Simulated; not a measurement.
# Ga2O6La2, PBEsol with spin-orbit coupling: a self-consistent calculation at fixed positions

Program: an electronic-structure code (development build), plane waves with its own PAW datasets. The cell is strained, with displaced atoms. It was generated, and needn't be a real material.

## Input

Lengths are in Å, energies in eV and positions fractional. Keys for the starting density, mixing and convergence are left out.

```yaml
crystal:
  lattice:
    - [2.875072, 1.612741, 4.762472]
    - [-2.748317, 1.560215, 4.702786]
    - [0.017889, -3.339695, 4.792218]
  atoms:
    - { symbol: Ga, position: [0.004989, 0.002815, 0.999114] }
    - { symbol: Ga, position: [0.500537, 0.500457, 0.501281] }
    - { symbol: O, position: [0.795682, 0.711251, 0.250652] }
    - { symbol: O, position: [0.253015, 0.794235, 0.69989] }
    - { symbol: O, position: [0.698265, 0.251833, 0.804145] }
    - { symbol: O, position: [0.206069, 0.294628, 0.745282] }
    - { symbol: O, position: [0.757987, 0.188138, 0.303139] }
    - { symbol: O, position: [0.312421, 0.739397, 0.193223] }
    - { symbol: La, position: [0.240363, 0.247476, 0.254486] }
    - { symbol: La, position: [0.750125, 0.748688, 0.756629] }
kpoints:
  mp_grid: { grid: [4, 4, 4], shift: [0.0, 0.5, 0.0] }
magnetization:
  noncollinear: true
  spin_orbit: true
scf:
  occupations: { method: gaussian, width: 0.058 }
hamiltonian:
  pseudopotentials: { kind: paw_fr }
  xc: pbesol
basis:
  ecutwfc: 420
```

## Result

- Free energy: -23195.7362 eV per cell, -2319.5736 eV per atom (its zero depends on the PAW datasets)
- Energy extrapolated to zero smearing: -23195.7362 eV per cell
- Valence electrons: 84
- k-points at the start of the run: 32
- Spin: spinor wavefunctions, with every site's spin moment under 0.01 μB

Electrons near each atom are the smooth valence density's integral over a sphere (radii in Å: Ga 1.40, O 0.95, La 1.40). The spheres may overlap, only waves up to 11 Å⁻¹ are summed, and the values aren't ionic charges.

| Atom | Electrons |
|---|---|
| Ga 1 | 12.59 |
| Ga 2 | 12.54 |
| O 3 | 5.64 |
| O 4 | 5.65 |
| O 5 | 5.63 |
| O 6 | 5.66 |
| O 7 | 5.64 |
| O 8 | 5.64 |
| La 9 | 8.04 |
| La 10 | 8.06 |

Long-wave Fourier components of the smooth valence density, as the integral over the cell of the density times exp(-iG·r), in electrons:

| h k l | d, Å | Re | Im |
|---|---|---|---|
| 1 1 1 | 4.751 | 0.06 | -0.31 |
| 0 0 1 | 4.689 | 0.16 | 0.21 |
| 1 0 0 | 4.662 | -0.21 | -0.16 |
| 0 1 0 | 4.544 | 0.36 | 0.09 |
| 1 0 1 | 4.063 | 17.9 | -0.42 |
| 0 1 1 | 4.038 | 17.9 | -0.15 |
| 1 1 0 | 4.006 | 18.0 | -0.67 |
| 1 1 2 | 2.920 | 17.5 | -0.84 |
| 2 1 1 | 2.895 | 17.2 | -0.34 |
| 1 0 -1 | 2.859 | 14.7 | 0.28 |
| 1 2 1 | 2.830 | 16.6 | -0.59 |
| 0 1 -1 | 2.812 | 14.7 | 0.72 |
| 1 -1 0 | 2.811 | 15.8 | 1.32 |
| 2 1 2 | 2.489 | 0.19 | -0.27 |

This state isn't known to be the ground state.
